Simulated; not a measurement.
# K4As4Co2, PBE: a self-consistent calculation at fixed positions

Program: an electronic-structure code (development build), plane waves with its own PAW datasets. The cell is a known structure type with other elements put in, then strained and with its atoms displaced. It was generated, and needn't be a real material.

## Input

Lengths are in Å, energies in eV and positions fractional. Keys for the starting density, mixing and convergence are left out.

```yaml
crystal:
  lattice:
    - [6.518342, 0.063268, -0.011683]
    - [3.192772, -6.94073, 0.039957]
    - [0.01016, 0.037949, -5.625722]
  atoms:
    - { symbol: K, position: [0.39487, 0.217651, 0.723143] }
    - { symbol: K, position: [0.627229, 0.775072, 0.221868] }
    - { symbol: K, position: [0.798433, 0.412844, 0.752088] }
    - { symbol: K, position: [0.215406, 0.606866, 0.263346] }
    - { symbol: As, position: [0.302562, 0.771186, 0.802748] }
    - { symbol: As, position: [0.716048, 0.220668, 0.173465] }
    - { symbol: As, position: [0.073486, 0.246309, 0.25964] }
    - { symbol: As, position: [0.911215, 0.798101, 0.758253] }
    - { symbol: Co, position: [0.025115, 0.97501, 0.009797] }
    - { symbol: Co, position: [0.013167, 0.018711, 0.53473] }
kpoints:
  mp_grid: { grid: [3, 3, 3], shift: [0.0, 0.0, 0.0] }
magnetization:
  spin_polarized: false
scf:
  occupations: { method: fermi_dirac }
  lower_state_search: "off"
hamiltonian:
  pseudopotentials: { kind: paw }
  xc: pbe
basis:
  ecutwfc: 420
```

## Result

- Free energy: -35829.5876 eV per cell, -3582.9588 eV per atom (its zero depends on the PAW datasets)
- Energy extrapolated to zero smearing: -35829.4459 eV per cell
- Valence electrons: 130
- k-points at the start of the run: 14
- Spin: not polarised

Electrons near each atom are the smooth valence density's integral over a sphere (radii in Å: K 1.40, As 1.40, Co 1.39). The spheres may overlap, only waves up to 11 Å⁻¹ are summed, and the values aren't ionic charges.

| Atom | Electrons |
|---|---|
| K 1 | 7.84 |
| K 2 | 7.85 |
| K 3 | 7.92 |
| K 4 | 7.92 |
| As 5 | 14.26 |
| As 6 | 14.08 |
| As 7 | 14.07 |
| As 8 | 14.18 |
| Co 9 | 17.03 |
| Co 10 | 16.46 |

Long-wave Fourier components of the smooth valence density, as its integral over the cell times exp(-iG·r), in electrons:

| h k l | d, Å | Re | Im |
|---|---|---|---|
| 0 1 0 | 6.971 | 30.6 | 0.96 |
| 1 0 0 | 5.948 | 40.1 | -1.64 |
| 1 1 0 | 5.861 | 39.5 | -3.09 |
| 0 0 1 | 5.625 | 10.2 | 3.23 |
| 0 1 -1 | 4.406 | 27.7 | 0.56 |
| 0 1 1 | 4.350 | -23.1 | 10.4 |
| 1 0 1 | 4.105 | 3.09 | 3.53 |
| 1 0 -1 | 4.069 | -7.90 | 3.08 |
| 1 1 -1 | 4.064 | 17.2 | -1.11 |
| 1 1 1 | 4.053 | 0.76 | 6.19 |
| 1 -1 0 | 3.819 | 15.5 | -0.03 |
| 1 2 0 | 3.750 | 13.5 | 4.43 |
| 0 2 0 | 3.486 | -21.7 | 4.78 |
| 2 1 0 | 3.259 | 16.9 | -6.62 |

This state isn't known to be the ground state.
